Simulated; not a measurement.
# S8Yb4Cd2, PBEsol: a self-consistent calculation at fixed positions

Program: an electronic-structure code (development build), plane waves with its own PAW datasets. The cell is strained, with displaced atoms. It was generated, and needn't be a real material.

## Input

Lengths are in Å, energies in eV and positions fractional. Keys for the starting density, mixing and convergence are left out.

```yaml
crystal:
  lattice:
    - [-0.047076, 5.621631, 5.931638]
    - [5.458192, 0.052937, 5.831624]
    - [5.269166, 5.332591, 0.241963]
  atoms:
    - { symbol: S, position: [0.406234, 0.422037, 0.323212] }
    - { symbol: S, position: [0.364232, 0.897892, 0.873389] }
    - { symbol: S, position: [0.357277, 0.399328, 0.853457] }
    - { symbol: S, position: [0.850028, 0.393029, 0.897057] }
    - { symbol: S, position: [0.844803, 0.437462, 0.32964] }
    - { symbol: S, position: [0.850686, 0.895829, 0.855813] }
    - { symbol: S, position: [0.345342, 0.872514, 0.428326] }
    - { symbol: S, position: [0.822064, 0.899256, 0.421344] }
    - { symbol: Yb, position: [0.640532, 0.611288, 0.608918] }
    - { symbol: Yb, position: [0.118374, 0.602973, 0.621324] }
    - { symbol: Yb, position: [0.603629, 0.635361, 0.140878] }
    - { symbol: Yb, position: [0.598793, 0.151688, 0.621809] }
    - { symbol: Cd, position: [0.99584, 0.003185, 0.999124] }
    - { symbol: Cd, position: [0.256097, 0.26999, 0.241535] }
kpoints:
  mp_grid: { grid: [3, 3, 3], shift: [0.0, 0.0, 0.0] }
magnetization:
  spin_polarized: false
scf:
  occupations: { method: fermi_dirac, width: 0.046 }
  lower_state_search: "off"
hamiltonian:
  pseudopotentials: { kind: paw }
  xc: pbesol
basis:
  ecutwfc: 420
```

## Result

- Free energy: -78170.6205 eV per cell, -5583.6157 eV per atom (its zero depends on the PAW datasets)
- Energy extrapolated to zero smearing: -78170.5397 eV per cell
- Valence electrons: 184
- k-points at the start of the run: 14
- Spin: not polarised

Electrons near each atom are the smooth valence density's integral over a sphere (radii in Å: S 1.32, Yb 1.40, Cd 1.40). The spheres may overlap, only waves up to 11 Å⁻¹ are summed, and the values aren't ionic charges.

| Atom | Electrons |
|---|---|
| S 1 | 5.49 |
| S 2 | 5.28 |
| S 3 | 5.45 |
| S 4 | 5.37 |
| S 5 | 5.45 |
| S 6 | 5.26 |
| S 7 | 5.26 |
| S 8 | 5.39 |
| Yb 9 | 22.08 |
| Yb 10 | 22.03 |
| Yb 11 | 22.29 |
| Yb 12 | 22.14 |
| Cd 13 | 18.76 |
| Cd 14 | 18.74 |

Long-wave Fourier components of the smooth valence density, as its integral over the cell times exp(-iG·r), in electrons:

| h k l | d, Å | Re | Im |
|---|---|---|---|
| 1 0 0 | 6.547 | -17.9 | 12.4 |
| 1 1 1 | 6.459 | -11.1 | -15.9 |
| 0 1 0 | 6.399 | -21.2 | 9.61 |
| 0 0 1 | 6.104 | -15.0 | 9.88 |
| 1 1 0 | 5.751 | -0.85 | 2.19 |
| 1 0 1 | 5.439 | 4.53 | 1.01 |
| 0 1 1 | 5.382 | 9.96 | 1.89 |
| 2 1 1 | 4.080 | 31.8 | 0.54 |
| 1 2 1 | 3.985 | 30.2 | 0.02 |
| 1 -1 0 | 3.914 | 31.5 | -2.33 |
| 1 0 -1 | 3.877 | 30.2 | -7.60 |
| 0 1 -1 | 3.835 | 29.3 | -5.26 |
| 1 1 2 | 3.743 | 30.1 | 0.83 |
| 2 2 1 | 3.501 | 41.3 | -34.6 |

This state isn't known to be the ground state.
